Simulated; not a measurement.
# Ru2N4, PBE0: a self-consistent calculation at fixed positions

Program: an electronic-structure code (development build), plane waves with its own PAW datasets. The cell is a known structure type with other elements put in, at an estimated volume. It was generated, and needn't be a real material.

## Input

Lengths are in Å, energies in eV and positions fractional. Keys for the starting density, mixing and convergence are left out.

```yaml
crystal:
  lattice:
    - [4.665415, 0.0, 0.0]
    - [0.0, 4.665415, 0.0]
    - [0.0, 0.0, 3.216246]
  atoms:
    - { symbol: Ru, position: [0.0, 0.0, 0.0], spin: 2.0 }
    - { symbol: Ru, position: [0.5, 0.5, 0.5], spin: 2.0 }
    - { symbol: "N", position: [0.31, 0.31, 0.0] }
    - { symbol: "N", position: [0.19, 0.81, 0.5] }
    - { symbol: "N", position: [0.69, 0.69, 0.0] }
    - { symbol: "N", position: [0.81, 0.19, 0.5] }
kpoints:
  mp_grid: { grid: [4, 4, 6], shift: [0, 0, 0] }
magnetization:
  spin_polarized: true
scf:
  occupations: { method: fermi_dirac }
hamiltonian:
  pseudopotentials: { kind: paw }
  xc: pbe0
basis:
  ecutwfc: 420
```

## Result

- Free energy: -13287.9887 eV per cell, -2214.6648 eV per atom (its zero depends on the PAW datasets)
- Energy extrapolated to zero smearing: -13287.9822 eV per cell
- Valence electrons: 52
- k-points at the start of the run: 24
- Spin: collinear
- Total spin moment of the cell: about 0.1 μB

Electrons near each atom are the smooth valence density's integral over a sphere (radii in Å: Ru 1.40, N 1.02). The spheres may overlap, only waves up to 11 Å⁻¹ are summed, and the values aren't ionic charges. The spin moments are the program's own, from other spheres that don't overlap.

| Atom | Electrons | Spin moment, μB |
|---|---|---|
| Ru 1 | 15.57 | 0.89 |
| Ru 2 | 15.57 | 0.89 |
| N 3 | 4.76 | -0.45 |
| N 4 | 4.76 | -0.45 |
| N 5 | 4.76 | -0.45 |
| N 6 | 4.76 | -0.45 |

Long-wave Fourier components of the smooth valence density, as its integral over the cell times exp(-iG·r), in electrons:

| h k l | d, Å | Re | Im |
|---|---|---|---|
| 1 1 0 | 3.299 | 22.5 | 0.00 |
| 1 -1 0 | 3.299 | 22.5 | 0.00 |
| 0 1 1 | 2.648 | 12.4 | 0.00 |
| 0 1 -1 | 2.648 | 12.4 | 0.00 |
| 1 0 1 | 2.648 | 12.4 | 0.00 |
| 1 0 -1 | 2.648 | 12.4 | 0.00 |
| 0 2 0 | 2.333 | 6.86 | 0.00 |
| 2 0 0 | 2.333 | 6.86 | 0.00 |
| 1 1 1 | 2.303 | -8.65 | 0.00 |
| 1 1 -1 | 2.303 | -8.65 | 0.00 |
| 1 -1 1 | 2.303 | 8.65 | 0.00 |
| 1 -1 -1 | 2.303 | 8.65 | 0.00 |
| 1 2 0 | 2.086 | 5.42 | 0.00 |
| 1 -2 0 | 2.086 | -5.42 | 0.00 |

This state isn't known to be the ground state.
